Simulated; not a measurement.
# H5C5, r2SCAN: a self-consistent calculation at fixed positions

Program: an electronic-structure code (development build), plane waves with its own PAW datasets. The cell is a slab in vacuum. It was generated, and needn't be a real material.

## Input

Lengths are in Å, energies in eV and positions fractional. Keys for the starting density, mixing and convergence are left out.

```yaml
crystal:
  lattice:
    - [2.328612, 0.0, 0.0]
    - [-0.042867, 2.416652, 0.0]
    - [0.0, 0.0, 26.25588179]
  atoms:
    - { symbol: H, position: [0.978013, 0.862836, 0.32373699] }
    - { symbol: H, position: [0.972747, 0.363311, 0.41730253] }
    - { symbol: H, position: [0.935882, 0.766638, 0.48950638] }
    - { symbol: H, position: [0.063915, 0.391348, 0.57360976] }
    - { symbol: H, position: [0.96942, 0.74777, 0.65029406] }
    - { symbol: C, position: [0.549121, 0.279762, 0.35433219] }
    - { symbol: C, position: [0.486725, 0.766774, 0.43536665] }
    - { symbol: C, position: [0.536775, 0.352393, 0.50428416] }
    - { symbol: C, position: [0.542788, 0.852785, 0.59889108] }
    - { symbol: C, position: [0.485238, 0.250267, 0.67626302] }
kpoints:
  mp_grid: { grid: [8, 7, 1], shift: [0.5, 0.0, 0.0] }
magnetization:
  spin_polarized: false
scf:
  occupations: { method: fermi_dirac, width: 0.0772 }
  lower_state_search: "off"
hamiltonian:
  pseudopotentials: { kind: paw }
  xc: r2scan
efield:
  axis: 3
  dipole_correction: true
basis:
  ecutwfc: 500
```

## Result

- Free energy: -1309.5720 eV per cell, -130.9572 eV per atom (its zero depends on the PAW datasets)
- Energy extrapolated to zero smearing: -1309.5471 eV per cell
- Valence electrons: 25
- k-points at the start of the run: 28
- Spin: not polarised

Electrons near each atom are the smooth valence density's integral over a sphere (radii in Å: H 0.66, C 1.06). The spheres may overlap, only waves up to 11 Å⁻¹ are summed, and the values aren't ionic charges.

| Atom | Electrons |
|---|---|
| H 1 | 0.50 |
| H 2 | 0.56 |
| H 3 | 0.62 |
| H 4 | 0.49 |
| H 5 | 0.53 |
| C 6 | 3.16 |
| C 7 | 3.35 |
| C 8 | 3.34 |
| C 9 | 3.25 |
| C 10 | 3.13 |

Long-wave Fourier components of the smooth valence density, as the integral over the cell of the density times exp(-iG·r), in electrons:

| h k l | d, Å | Re | Im |
|---|---|---|---|
| 0 0 1 | 26.256 | -18.8 | 1.06 |
| 0 0 2 | 13.128 | 5.60 | -0.36 |
| 0 0 3 | 8.752 | 3.86 | -1.50 |
| 0 0 4 | 6.564 | -4.25 | 2.41 |
| 0 0 5 | 5.251 | -0.60 | -1.62 |
| 0 0 6 | 4.376 | 3.59 | 0.61 |
| 0 0 7 | 3.751 | -2.07 | -0.97 |
| 0 0 8 | 3.282 | -0.90 | 2.19 |
| 0 0 9 | 2.917 | 1.39 | -2.27 |
| 0 0 10 | 2.626 | 1.03 | 0.24 |
| 0 1 0 | 2.417 | -0.46 | -0.94 |
| 0 1 1 | 2.406 | 0.63 | 0.56 |
| 0 1 -1 | 2.406 | 0.61 | -0.32 |
| 0 0 11 | 2.387 | -3.71 | 2.58 |

This state isn't known to be the ground state.
